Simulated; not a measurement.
# Ag6Se4Rb2, a composed functional: a self-consistent calculation at fixed positions

Program: an electronic-structure code (development build), plane waves with its own PAW datasets. The cell matches entry 1510035 of the Crystallography Open Database, at 0.999 times its volume per atom.

## Input

Lengths are in Å, energies in eV and positions fractional. Keys for the starting density, mixing and convergence are left out.

```yaml
crystal:
  lattice:
    - [8.32329881, 2.20252059, 0.0]
    - [8.32329881, -2.20252059, 0.0]
    - [3.58835434, 0.0, -8.08995257]
  atoms:
    - { symbol: Ag, position: [0.0568, 0.0568, 0.601] }
    - { symbol: Ag, position: [0.9432, 0.9432, 0.399] }
    - { symbol: Se, position: [0.5192, 0.5192, 0.7801] }
    - { symbol: Se, position: [0.4808, 0.4808, 0.2199] }
    - { symbol: Ag, position: [0.5922, 0.5922, 0.3559] }
    - { symbol: Ag, position: [0.4078, 0.4078, 0.6441] }
    - { symbol: Ag, position: [0.6891, 0.6891, 0.5587] }
    - { symbol: Ag, position: [0.3109, 0.3109, 0.4413] }
    - { symbol: Se, position: [0.1993, 0.1993, 0.3029] }
    - { symbol: Se, position: [0.8007, 0.8007, 0.6971] }
    - { symbol: Rb, position: [0.1358, 0.1358, 0.9531] }
    - { symbol: Rb, position: [0.8642, 0.8642, 0.0469] }
kpoints:
  mp_grid: { grid: [4, 4, 3], shift: [0.0, 0.0, 0.5] }
magnetization:
  spin_polarized: false
scf:
  occupations: { method: fermi_dirac, width: 0.0648 }
hamiltonian:
  pseudopotentials: { kind: paw }
  xc: { exchange: b88, correlation: pbe }
basis:
  ecutwfc: 420
```

## Result

- Free energy: -74139.1010 eV per cell, -6178.2584 eV per atom (its zero depends on the PAW datasets)
- Energy extrapolated to zero smearing: -74139.0988 eV per cell
- Valence electrons: 196
- k-points at the start of the run: 17
- Spin: not polarised

Electrons near each atom are the smooth valence density's integral over a sphere (radii in Å: Ag 1.40, Se 1.40, Rb 1.40). The spheres may overlap, only waves up to 11 Å⁻¹ are summed, and the values aren't ionic charges.

| Atom | Electrons |
|---|---|
| Ag 1 | 18.08 |
| Ag 2 | 18.08 |
| Se 3 | 15.05 |
| Se 4 | 15.05 |
| Ag 5 | 18.05 |
| Ag 6 | 18.05 |
| Ag 7 | 18.06 |
| Ag 8 | 18.06 |
| Se 9 | 15.00 |
| Se 10 | 15.00 |
| Rb 11 | 7.47 |
| Rb 12 | 7.47 |

Long-wave Fourier components of the smooth valence density, as its integral over the cell times exp(-iG·r), in electrons:

| h k l | d, Å | Re | Im |
|---|---|---|---|
| 0 0 1 | 8.090 | -73.2 | 0.00 |
| 1 1 0 | 7.608 | 18.4 | 0.00 |
| 1 1 1 | 7.183 | -3.42 | 0.00 |
| 1 1 -1 | 4.676 | 12.5 | 0.00 |
| 1 1 2 | 4.383 | -8.57 | 0.00 |
| 0 1 0 | 4.231 | -18.4 | 0.00 |
| 1 0 0 | 4.231 | -18.4 | 0.00 |
| 2 2 1 | 4.151 | 22.9 | 0.00 |
| 0 0 2 | 4.045 | -10.8 | 0.00 |
| 0 1 1 | 3.936 | -11.4 | 0.00 |
| 1 0 1 | 3.936 | -11.4 | 0.00 |
| 2 2 0 | 3.804 | 4.64 | 0.00 |
| 2 2 2 | 3.592 | -26.2 | 0.00 |
| 0 1 -1 | 3.587 | 16.3 | 0.00 |

This state isn't known to be the ground state.
